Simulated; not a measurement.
# C8, a composed functional: a self-consistent calculation at fixed positions

Program: an electronic-structure code (development build), plane waves with its own PAW datasets. The cell is strained, with displaced atoms. It was generated, and needn't be a real material.

## Input

Lengths are in Å, energies in eV and positions fractional. Keys for the starting density, mixing and convergence are left out.

```yaml
crystal:
  lattice:
    - [-1.828445, 3.437341, 1.632938]
    - [1.802616, -1.880927, 3.564559]
    - [1.806154, 1.742913, -0.070776]
  atoms:
    - { symbol: C, position: [0.966953, 0.00895, 0.070192] }
    - { symbol: C, position: [0.007275, 0.512105, 0.487541] }
    - { symbol: C, position: [0.493985, 0.751061, 0.770014] }
    - { symbol: C, position: [0.447553, 0.20364, 0.240439] }
    - { symbol: C, position: [0.114406, 0.154954, 0.438599] }
    - { symbol: C, position: [0.124693, 0.663116, 0.941261] }
    - { symbol: C, position: [0.595769, 0.935018, 0.173662] }
    - { symbol: C, position: [0.620856, 0.417227, 0.710782] }
kpoints:
  mp_grid: { grid: [5, 4, 7], shift: [0.0, 0.5, 0.5] }
magnetization:
  spin_polarized: false
scf:
  occupations: { method: fermi_dirac }
  lower_state_search: "off"
hamiltonian:
  pseudopotentials: { kind: paw }
  xc:
    exchange: { pbe: { weight: 1.0, kappa: 0.704, mu: 0.2353 } }
    correlation: { pbe: { weight: 1.0, beta: 0.0565 } }
basis:
  ecutwfc: 420
```

## Result

- Free energy: -2008.2070 eV per cell, -251.0259 eV per atom (its zero depends on the PAW datasets)
- Energy extrapolated to zero smearing: -2008.2070 eV per cell
- Valence electrons: 32
- k-points at the start of the run: 70
- Spin: not polarised

Electrons near each atom are the smooth valence density's integral over a sphere (radii in Å: C 1.06). The spheres may overlap, only waves up to 11 Å⁻¹ are summed, and the values aren't ionic charges.

| Atom | Electrons |
|---|---|
| C 1 | 4.83 |
| C 2 | 4.75 |
| C 3 | 4.83 |
| C 4 | 4.98 |
| C 5 | 5.12 |
| C 6 | 4.83 |
| C 7 | 5.08 |
| C 8 | 4.36 |

Long-wave Fourier components of the smooth valence density, as its integral over the cell times exp(-iG·r), in electrons:

| h k l | d, Å | Re | Im |
|---|---|---|---|
| 0 1 0 | 4.314 | 1.19 | -0.04 |
| 1 0 0 | 4.003 | -0.16 | -0.91 |
| 1 -1 0 | 3.304 | -0.70 | 0.37 |
| 1 1 0 | 2.666 | -0.94 | 0.03 |
| 0 0 1 | 2.435 | 0.57 | -0.89 |
| 1 0 1 | 2.349 | -1.51 | -0.44 |
| 0 2 0 | 2.157 | 0.71 | -1.57 |
| 1 -1 1 | 2.153 | -0.47 | 0.15 |
| 0 1 1 | 2.146 | -0.37 | -1.26 |
| 0 1 -1 | 2.095 | 4.81 | 6.55 |
| 1 -2 0 | 2.093 | 6.63 | 5.86 |
| 2 0 0 | 2.001 | 5.61 | -3.85 |
| 1 1 1 | 1.984 | 3.89 | 5.29 |
| 2 -1 0 | 1.983 | 0.10 | 0.41 |

This state isn't known to be the ground state.
